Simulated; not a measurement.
# FeSnTi, PBE: a self-consistent calculation at fixed positions

Program: an electronic-structure code (development build), plane waves with its own PAW datasets. The cell is strained, with displaced atoms. It was generated, and needn't be a real material.

## Input

Lengths are in Å, energies in eV and positions fractional. Keys for the starting density, mixing and convergence are left out.

```yaml
crystal:
  lattice:
    - [-0.140838, 3.007787, 3.188281]
    - [3.393498, -0.138522, 3.185965]
    - [3.385103, 2.997075, -0.130126]
  atoms:
    - { symbol: Fe, position: [0.945005, 0.023114, 0.017635] }
    - { symbol: Sn, position: [0.468097, 0.506289, 0.52081] }
    - { symbol: Ti, position: [0.229866, 0.305383, 0.229549] }
kpoints:
  mp_grid: { grid: [5, 5, 5], shift: [0.5, 0.0, 0.5] }
magnetization:
  spin_polarized: false
scf:
  occupations: { method: fermi_dirac, width: 0.0277 }
  lower_state_search: "off"
hamiltonian:
  pseudopotentials: { kind: paw }
  xc: pbe
basis:
  ecutwfc: 420
```

## Result

- Free energy: -13002.1448 eV per cell, -4334.0483 eV per atom (its zero depends on the PAW datasets)
- Energy extrapolated to zero smearing: -13002.1380 eV per cell
- Valence electrons: 42
- k-points at the start of the run: 63
- Spin: not polarised

Electrons near each atom are the smooth valence density's integral over a sphere (radii in Å: Fe 1.40, Sn 1.40, Ti 1.40). The spheres may overlap, only waves up to 11 Å⁻¹ are summed, and the values aren't ionic charges.

| Atom | Electrons |
|---|---|
| Fe 1 | 15.23 |
| Sn 2 | 12.30 |
| Ti 3 | 10.78 |

Long-wave Fourier components of the smooth valence density, as its integral over the cell times exp(-iG·r), in electrons:

| h k l | d, Å | Re | Im |
|---|---|---|---|
| 0 1 0 | 3.815 | 0.04 | -9.47 |
| 1 0 0 | 3.800 | 3.59 | -6.01 |
| 0 0 1 | 3.793 | 4.22 | -8.56 |
| 1 1 1 | 3.595 | 3.90 | 8.97 |
| 0 1 1 | 3.455 | 13.0 | -2.91 |
| 1 1 0 | 3.248 | 12.7 | 5.51 |
| 1 0 1 | 3.067 | 12.3 | 1.39 |
| 1 0 -1 | 2.416 | 21.0 | 6.47 |
| 1 -1 0 | 2.349 | 19.9 | 8.73 |
| 1 2 1 | 2.320 | 21.0 | -3.03 |
| 0 1 -1 | 2.278 | 20.6 | -2.36 |
| 1 1 2 | 2.242 | 20.8 | -0.59 |
| 2 1 1 | 2.185 | 19.3 | 5.37 |
| 1 -1 -1 | 2.091 | 0.34 | 7.68 |

This state isn't known to be the ground state.
